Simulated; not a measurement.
# H8Te2Se2, PBE: a self-consistent calculation at fixed positions

Program: an electronic-structure code (development build), plane waves with its own PAW datasets. The cell is a known structure type with other elements put in, at an estimated volume, with no exact symmetry. It was generated, and needn't be a real material.

## Input

Lengths are in Å, energies in eV and positions fractional. Keys for the starting density, mixing and convergence are left out.

```yaml
crystal:
  lattice:
    - [4.310924, 0.0, 0.0]
    - [-0.082181, 6.631153, 0.0]
    - [-2.109968, -3.32054, 6.159337]
  atoms:
    - { symbol: H, position: [0.358, 0.786, 0.207] }
    - { symbol: Te, position: [0.3593, 0.113, 0.2257] }
    - { symbol: H, position: [0.832, 0.251, 0.494] }
    - { symbol: H, position: [0.695, 0.057, 0.1] }
    - { symbol: H, position: [0.353, 0.422, 0.22] }
    - { symbol: H, position: [0.84, 0.758, 0.508] }
    - { symbol: Se, position: [0.8841, 0.373, 0.7582] }
    - { symbol: Te, position: [0.6364, 0.8902, 0.7798] }
    - { symbol: H, position: [0.098, 0.958, 0.906] }
    - { symbol: H, position: [0.644, 0.578, 0.787] }
    - { symbol: H, position: [0.626, 0.195, 0.769] }
    - { symbol: Se, position: [0.6283, 0.6174, 0.2464] }
kpoints:
  mp_grid: { grid: [5, 3, 3], shift: [0.0, 0.5, 0.0] }
magnetization:
  spin_polarized: false
scf:
  occupations: { method: fermi_dirac }
  lower_state_search: "off"
hamiltonian:
  pseudopotentials: { kind: paw }
  xc: pbe
basis:
  ecutwfc: 420
```

## Result

- Free energy: -25019.5644 eV per cell, -2084.9637 eV per atom (its zero depends on the PAW datasets)
- Energy extrapolated to zero smearing: -25019.5606 eV per cell
- Valence electrons: 72
- k-points at the start of the run: 23
- Spin: not polarised

Electrons near each atom are the smooth valence density's integral over a sphere (radii in Å: H 0.66, Te 1.40, Se 1.40). The spheres may overlap, only waves up to 11 Å⁻¹ are summed, and the values aren't ionic charges.

| Atom | Electrons |
|---|---|
| H 1 | 0.60 |
| Te 2 | 14.22 |
| H 3 | 0.59 |
| H 4 | 0.60 |
| H 5 | 0.61 |
| H 6 | 0.59 |
| Se 7 | 15.15 |
| Te 8 | 14.22 |
| H 9 | 0.60 |
| H 10 | 0.59 |
| H 11 | 0.61 |
| Se 12 | 15.17 |

Long-wave Fourier components of the smooth valence density, as its integral over the cell times exp(-iG·r), in electrons:

| h k l | d, Å | Re | Im |
|---|---|---|---|
| 0 0 1 | 6.159 | 6.18 | -0.09 |
| 0 1 -1 | 5.841 | 1.02 | -0.77 |
| 0 1 0 | 5.837 | 1.07 | -0.88 |
| 1 0 0 | 4.070 | -15.2 | 18.9 |
| 1 0 -1 | 4.068 | 15.4 | -18.6 |
| 1 -1 0 | 3.635 | 0.00 | 0.03 |
| 1 1 -1 | 3.594 | 0.02 | -0.03 |
| 0 1 -2 | 3.492 | 6.27 | 0.79 |
| 0 1 1 | 3.490 | 6.29 | 0.69 |
| 0 2 -1 | 3.316 | 44.3 | 1.44 |
| 1 -1 1 | 3.132 | -19.4 | -21.8 |
| 1 -1 -1 | 3.129 | 18.8 | 22.5 |
| 1 1 0 | 3.104 | -17.8 | -21.7 |
| 1 1 -2 | 3.104 | 17.1 | 22.4 |

This state isn't known to be the ground state.
